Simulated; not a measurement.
# MnCo, LDA with spin-orbit coupling: a self-consistent calculation at fixed positions

Program: an electronic-structure code (development build), plane waves with its own PAW datasets. The cell is a known structure type with other elements put in, at an estimated volume. It was generated, and needn't be a real material.

## Input

Lengths are in Å, energies in eV and positions fractional. Keys for the starting density, mixing and convergence are left out.

```yaml
crystal:
  lattice:
    - [2.61179294, 0.0, 0.0]
    - [-1.30589647, 2.26187904, 0.0]
    - [0.0, 0.0, 4.23110456]
  atoms:
    - { symbol: Mn, position: [0.333333333, 0.666666667, 0.25], spin: 3.43, spin_axis: [0.0, 0.0, 1.0] }
    - { symbol: Co, position: [0.666666667, 0.333333333, 0.75], spin: 2.29, spin_axis: [0.86603, 0.0, 0.5] }
kpoints:
  mp_grid: { grid: [8, 8, 4], shift: [0.0, 0.0, 0.5] }
magnetization:
  noncollinear: true
  spin_orbit: true
scf:
  occupations: { method: fermi_dirac, width: 0.099 }
hamiltonian:
  pseudopotentials: { kind: paw_fr }
  xc: lda
basis:
  ecutwfc: 420
```

## Result

The moments were held by a constraint that the input above leaves out: spin_locking {"lock_directions": true}.

- Free energy: -8903.6405 eV per cell, -4451.8202 eV per atom (its zero depends on the PAW datasets)
- Energy extrapolated to zero smearing: -8903.5805 eV per cell
- Valence electrons: 32
- k-points at the start of the run: 144
- Spin: spinor wavefunctions, with every site's spin moment under 0.01 μB

Electrons near each atom are the smooth valence density's integral over a sphere (radii in Å: Mn 1.40, Co 1.39). The spheres may overlap, only waves up to 11 Å⁻¹ are summed, and the values aren't ionic charges.

| Atom | Electrons |
|---|---|
| Mn 1 | 14.71 |
| Co 2 | 16.76 |

Long-wave Fourier components of the smooth valence density, as its integral over the cell times exp(-iG·r), in electrons:

| h k l | d, Å | Re | Im |
|---|---|---|---|
| 0 0 1 | 4.231 | 0.00 | 2.15 |
| 0 1 0 | 2.262 | -9.42 | -1.87 |
| 1 0 0 | 2.262 | -9.42 | 1.87 |
| 1 -1 0 | 2.262 | -9.42 | -1.87 |
| 0 0 2 | 2.116 | -17.8 | 0.00 |
| 0 1 1 | 1.995 | 14.6 | -1.05 |
| 0 1 -1 | 1.995 | -14.6 | 1.05 |
| 1 0 1 | 1.995 | -14.6 | -1.05 |
| 1 0 -1 | 1.995 | 14.6 | 1.05 |
| 1 -1 1 | 1.995 | 14.6 | -1.05 |
| 1 -1 -1 | 1.995 | -14.6 | 1.05 |
| 0 1 2 | 1.545 | 6.37 | 1.65 |
| 0 1 -2 | 1.545 | 6.37 | 1.65 |
| 1 0 2 | 1.545 | 6.37 | -1.65 |
